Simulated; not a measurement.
# S4C4Pb2N4, a composed functional: a self-consistent calculation at fixed positions

Program: an electronic-structure code (development build), plane waves with its own PAW datasets. The cell is strained, with displaced atoms. It was generated, and needn't be a real material.

## Input

Lengths are in Å, energies in eV and positions fractional. Keys for the starting density, mixing and convergence are left out.

```yaml
crystal:
  lattice:
    - [4.942689, 3.331683, -0.012624]
    - [4.948538, -3.340317, -0.010194]
    - [0.368889, 0.002756, -8.435535]
  atoms:
    - { symbol: S, position: [0.227224, 0.358617, 0.823956] }
    - { symbol: S, position: [0.656597, 0.763006, 0.666433] }
    - { symbol: S, position: [0.768034, 0.654922, 0.170295] }
    - { symbol: S, position: [0.348128, 0.242855, 0.329971] }
    - { symbol: C, position: [0.521982, 0.242181, 0.896025] }
    - { symbol: C, position: [0.751489, 0.481007, 0.603782] }
    - { symbol: C, position: [0.477747, 0.755468, 0.097201] }
    - { symbol: C, position: [0.239837, 0.526228, 0.402743] }
    - { symbol: Pb, position: [0.121318, 0.887617, 0.756227] }
    - { symbol: Pb, position: [0.888446, 0.110777, 0.255792] }
    - { symbol: "N", position: [0.713759, 0.166889, 0.946104] }
    - { symbol: "N", position: [0.834907, 0.278605, 0.553003] }
    - { symbol: "N", position: [0.288934, 0.828852, 0.047039] }
    - { symbol: "N", position: [0.165096, 0.731151, 0.452038] }
kpoints:
  mp_grid: { grid: [3, 3, 2], shift: [0.5, 0.5, 0.5] }
magnetization:
  spin_polarized: false
scf:
  occupations: { method: gaussian, width: 0.0148 }
  lower_state_search: "off"
hamiltonian:
  pseudopotentials: { kind: paw }
  xc: { exchange: r2scan, correlation: pbe }
basis:
  ecutwfc: 500
```

## Result

- Free energy: -30006.0233 eV per cell, -2143.2874 eV per atom (its zero depends on the PAW datasets)
- Energy extrapolated to zero smearing: -30006.0233 eV per cell
- Valence electrons: 88
- k-points at the start of the run: 9
- Spin: not polarised

Electrons near each atom are the smooth valence density's integral over a sphere (radii in Å: S 1.32, C 1.06, Pb 1.40, N 1.02). The spheres may overlap, only waves up to 11 Å⁻¹ are summed, and the values aren't ionic charges.

| Atom | Electrons |
|---|---|
| S 1 | 5.46 |
| S 2 | 5.61 |
| S 3 | 5.49 |
| S 4 | 5.54 |
| C 5 | 4.76 |
| C 6 | 4.65 |
| C 7 | 4.84 |
| C 8 | 4.56 |
| Pb 9 | 11.69 |
| Pb 10 | 11.67 |
| N 11 | 5.37 |
| N 12 | 5.24 |
| N 13 | 5.42 |
| N 14 | 5.22 |

Long-wave Fourier components of the smooth valence density, as the integral over the cell of the density times exp(-iG·r), in electrons:

| h k l | d, Å | Re | Im |
|---|---|---|---|
| 0 0 1 | 8.435 | -0.27 | 0.63 |
| 0 1 0 | 5.534 | 8.74 | 0.56 |
| 1 0 0 | 5.525 | 8.62 | -0.38 |
| 1 1 0 | 4.940 | 20.3 | -0.26 |
| 0 1 1 | 4.681 | 2.06 | 0.33 |
| 1 0 1 | 4.678 | -2.00 | -0.75 |
| 0 1 -1 | 4.574 | 12.9 | 0.89 |
| 1 0 -1 | 4.567 | -14.1 | -0.11 |
| 1 1 1 | 4.351 | 0.35 | 0.09 |
| 0 0 2 | 4.217 | -10.8 | 1.26 |
| 1 1 -1 | 4.180 | -0.75 | -0.15 |
| 0 1 2 | 3.396 | 2.84 | 1.96 |
| 1 0 2 | 3.396 | 2.39 | 1.02 |
| 1 -1 0 | 3.336 | -3.94 | 0.11 |

This state isn't known to be the ground state.
